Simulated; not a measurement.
# Ir3PrGe2, PBE: a self-consistent calculation at fixed positions

Program: an electronic-structure code (development build), plane waves with its own PAW datasets. The cell is a known structure type with other elements put in, then strained and with its atoms displaced. It was generated, and needn't be a real material.

## Input

Lengths are in Å, energies in eV and positions fractional. Keys for the starting density, mixing and convergence are left out.

```yaml
crystal:
  lattice:
    - [2.964236, 5.19684, 0.003555]
    - [-3.03061, 5.235161, 0.02883]
    - [-0.014233, 0.010529, 3.357122]
  atoms:
    - { symbol: Ir, position: [0.499149, 0.503417, 0.505707] }
    - { symbol: Ir, position: [0.501376, 0.997823, 0.503534] }
    - { symbol: Ir, position: [0.011531, 0.502348, 0.502231] }
    - { symbol: Pr, position: [0.001128, 0.995315, 0.997579] }
    - { symbol: Ge, position: [0.33043, 0.327492, 0.99776] }
    - { symbol: Ge, position: [0.669211, 0.664507, 0.994488] }
kpoints:
  mp_grid: { grid: [4, 4, 5], shift: [0.5, 0.0, 0.0] }
magnetization:
  spin_polarized: false
scf:
  occupations: { method: fermi_dirac }
  lower_state_search: "off"
hamiltonian:
  pseudopotentials: { kind: paw }
  xc: pbe
basis:
  ecutwfc: 420
```

## Result

- Free energy: -51331.7648 eV per cell, -8555.2941 eV per atom (its zero depends on the PAW datasets)
- Energy extrapolated to zero smearing: -51331.4803 eV per cell
- Valence electrons: 92
- k-points at the start of the run: 40
- Spin: not polarised

Electrons near each atom are the smooth valence density's integral over a sphere (radii in Å: Ir 1.40, Pr 1.40, Ge 1.40). The spheres may overlap, only waves up to 11 Å⁻¹ are summed, and the values aren't ionic charges.

| Atom | Electrons |
|---|---|
| Ir 1 | 16.18 |
| Ir 2 | 16.20 |
| Ir 3 | 16.24 |
| Pr 4 | 10.34 |
| Ge 5 | 13.91 |
| Ge 6 | 13.82 |

Long-wave Fourier components of the smooth valence density, as its integral over the cell times exp(-iG·r), in electrons:

| h k l | d, Å | Re | Im |
|---|---|---|---|
| 0 1 0 | 5.226 | -16.5 | 0.69 |
| 1 1 0 | 5.216 | -17.3 | 0.81 |
| 1 0 0 | 5.169 | -16.4 | -1.06 |
| 0 0 1 | 3.357 | -6.11 | 1.41 |
| 1 2 0 | 3.024 | 14.7 | 0.48 |
| 1 -1 0 | 2.997 | 14.7 | 0.41 |
| 2 1 0 | 2.991 | 14.8 | 2.30 |
| 0 1 1 | 2.838 | 5.15 | -0.97 |
| 1 1 1 | 2.831 | 4.79 | -0.92 |
| 1 0 -1 | 2.821 | 5.51 | 1.16 |
| 1 1 -1 | 2.815 | 4.39 | -0.59 |
| 0 1 -1 | 2.811 | 5.38 | -0.13 |
| 1 0 1 | 2.810 | 5.15 | 0.04 |
| 0 2 0 | 2.613 | 20.9 | -0.58 |

This state isn't known to be the ground state.
